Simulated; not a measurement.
# Si3Al4Os, PBE: a self-consistent calculation at fixed positions

Program: an electronic-structure code (development build), plane waves with its own PAW datasets. The system is an isolated atom, molecule or cluster in a periodic box.

## Input

Lengths are in Å, energies in eV and positions fractional. Keys for the starting density, mixing and convergence are left out.

```yaml
crystal:
  lattice:
    - [15.729612, 0.0, 0.0]
    - [0.0, 15.796835, 0.0]
    - [0.0, 0.0, 15.632319]
  atoms:
    - { symbol: Si, position: [0.361799467, 0.438721072, 0.449789076] }
    - { symbol: Al, position: [0.466940199, 0.36025984, 0.369504303] }
    - { symbol: Si, position: [0.530952149, 0.47394166, 0.635948759] }
    - { symbol: Al, position: [0.638200533, 0.396802055, 0.552333826] }
    - { symbol: Si, position: [0.514887417, 0.63974016, 0.447263311] }
    - { symbol: Al, position: [0.618105101, 0.562649667, 0.364051241] }
    - { symbol: Os, position: [0.605484545, 0.41444618, 0.403172132], spin: -1.0 }
    - { symbol: Al, position: [0.500723872, 0.493371831, 0.486635045] }
kpoints:
  mp_grid: { grid: [1, 1, 1], shift: [0.0, 0.0, 0.0] }
magnetization:
  spin_polarized: true
scf:
  occupations: { method: cold, width: 0.0398 }
  lower_state_search: "off"
hamiltonian:
  pseudopotentials: { kind: paw }
  xc: pbe
basis:
  ecutwfc: 420
```

## Result

- Free energy: -15428.3312 eV per cell, -1928.5414 eV per atom (its zero depends on the PAW datasets)
- Valence electrons: 40
- Spin: collinear
- Total spin moment of the cell: about -2.0 μB

Electrons near each atom are the smooth valence density's integral over a sphere (radii in Å: Si 1.40, Al 1.40, Os 1.40). The spheres may overlap, only waves up to 11 Å⁻¹ are summed, and the values aren't ionic charges. The spin moments are the program's own, from other spheres that don't overlap.

| Atom | Electrons | Spin moment, μB |
|---|---|---|
| Si 1 | 2.95 | -0.17 |
| Al 2 | 2.05 | -0.01 |
| Si 3 | 2.94 | -0.15 |
| Al 4 | 2.03 | -0.01 |
| Si 5 | 2.96 | -0.18 |
| Al 6 | 2.02 | -0.01 |
| Os 7 | 14.89 | -0.41 |
| Al 8 | 2.52 | -0.05 |

Long-wave Fourier components of the smooth valence density, as its integral over the cell times exp(-iG·r), in electrons:

| h k l | d, Å | Re | Im |
|---|---|---|---|
| 0 1 0 | 15.797 | -32.7 | -9.98 |
| 1 0 0 | 15.730 | -31.8 | 11.2 |
| 0 0 1 | 15.632 | -31.9 | -11.9 |
| 1 1 0 | 11.146 | 29.7 | -2.10 |
| 1 -1 0 | 11.146 | 22.1 | -16.5 |
| 0 1 1 | 11.111 | 22.2 | 17.0 |
| 0 1 -1 | 11.111 | 29.8 | -1.43 |
| 1 0 1 | 11.088 | 29.7 | 0.54 |
| 1 0 -1 | 11.088 | 20.8 | -17.6 |
| 1 1 1 | 9.075 | -24.5 | -6.43 |
| 1 1 -1 | 9.075 | -22.8 | 9.57 |
| 1 -1 1 | 9.075 | -24.1 | 6.80 |
| 1 -1 -1 | 9.075 | -10.7 | 18.0 |
| 0 2 0 | 7.898 | 16.3 | 16.2 |

This state isn't known to be the ground state.
